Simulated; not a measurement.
# LiCoO2, a composed functional: a self-consistent calculation at fixed positions

Program: an electronic-structure code (development build), plane waves with its own PAW datasets. The cell is a known structure type with other elements put in, at an estimated volume. It was generated, and needn't be a real material.

## Input

Lengths are in Å, energies in eV and positions fractional. Keys for the starting density, mixing and convergence are left out.

```yaml
crystal:
  lattice:
    - [1.379839, 2.38995, 0.0]
    - [-1.379839, 2.38995, 0.0]
    - [0.0, -1.593297, 4.669929]
  atoms:
    - { symbol: Li, position: [0.0, 0.0, 0.0] }
    - { symbol: Co, position: [0.5, 0.5, 0.5], spin: 3.0 }
    - { symbol: O, position: [0.2375, 0.2375, 0.7125] }
    - { symbol: O, position: [0.7625, 0.7625, 0.2875] }
kpoints:
  mp_grid: { grid: [5, 5, 2], shift: [0, 0, 0] }
magnetization:
  spin_polarized: true
scf:
  occupations: { method: cold, width: 0.0227 }
hamiltonian:
  pseudopotentials: { kind: paw }
  xc: { exchange: pbe, correlation: pbe, exx: { coeff: 0.293 } }
basis:
  ecutwfc: 420
```

## Result

The hybrid ran on the mesh above. Its free energy and density were then corrected to a 8×8×4 mesh, by adding the change that a PBE run showed between the two meshes.

- Free energy: -6465.3697 eV per cell, -1616.3424 eV per atom (its zero depends on the PAW datasets)
- Valence electrons: 32
- k-points at the start of the run: 18
- Spin: collinear, with every site's spin moment under 0.01 μB

Electrons near each atom are the smooth valence density's integral over a sphere (radii in Å: Li 1.40, Co 1.39, O 0.95). The spheres may overlap, only waves up to 11 Å⁻¹ are summed, and the values aren't ionic charges.

| Atom | Electrons |
|---|---|
| Li 1 | 3.48 |
| Co 2 | 18.38 |
| O 3 | 5.85 |
| O 4 | 5.85 |

Long-wave Fourier components of the smooth valence density, as its integral over the cell times exp(-iG·r), in electrons:

| h k l | d, Å | Re | Im |
|---|---|---|---|
| 0 0 1 | 4.670 | -14.8 | 0.00 |
| 0 1 0 | 2.356 | -8.62 | 0.00 |
| 1 0 0 | 2.356 | -8.62 | 0.00 |
| 1 1 -1 | 2.356 | -8.62 | 0.00 |
| 0 0 2 | 2.335 | 5.83 | 0.00 |
| 0 1 -1 | 2.262 | 5.10 | 0.00 |
| 1 0 -1 | 2.262 | 5.10 | 0.00 |
| 1 1 0 | 2.262 | 5.10 | 0.00 |
| 0 1 1 | 1.974 | 16.6 | 0.00 |
| 1 0 1 | 1.974 | 16.6 | 0.00 |
| 1 1 -2 | 1.974 | 16.6 | 0.00 |
| 0 1 -2 | 1.818 | -5.37 | 0.00 |
| 1 0 -2 | 1.818 | -5.37 | 0.00 |
| 1 1 1 | 1.818 | -5.37 | 0.00 |

This state isn't known to be the ground state.
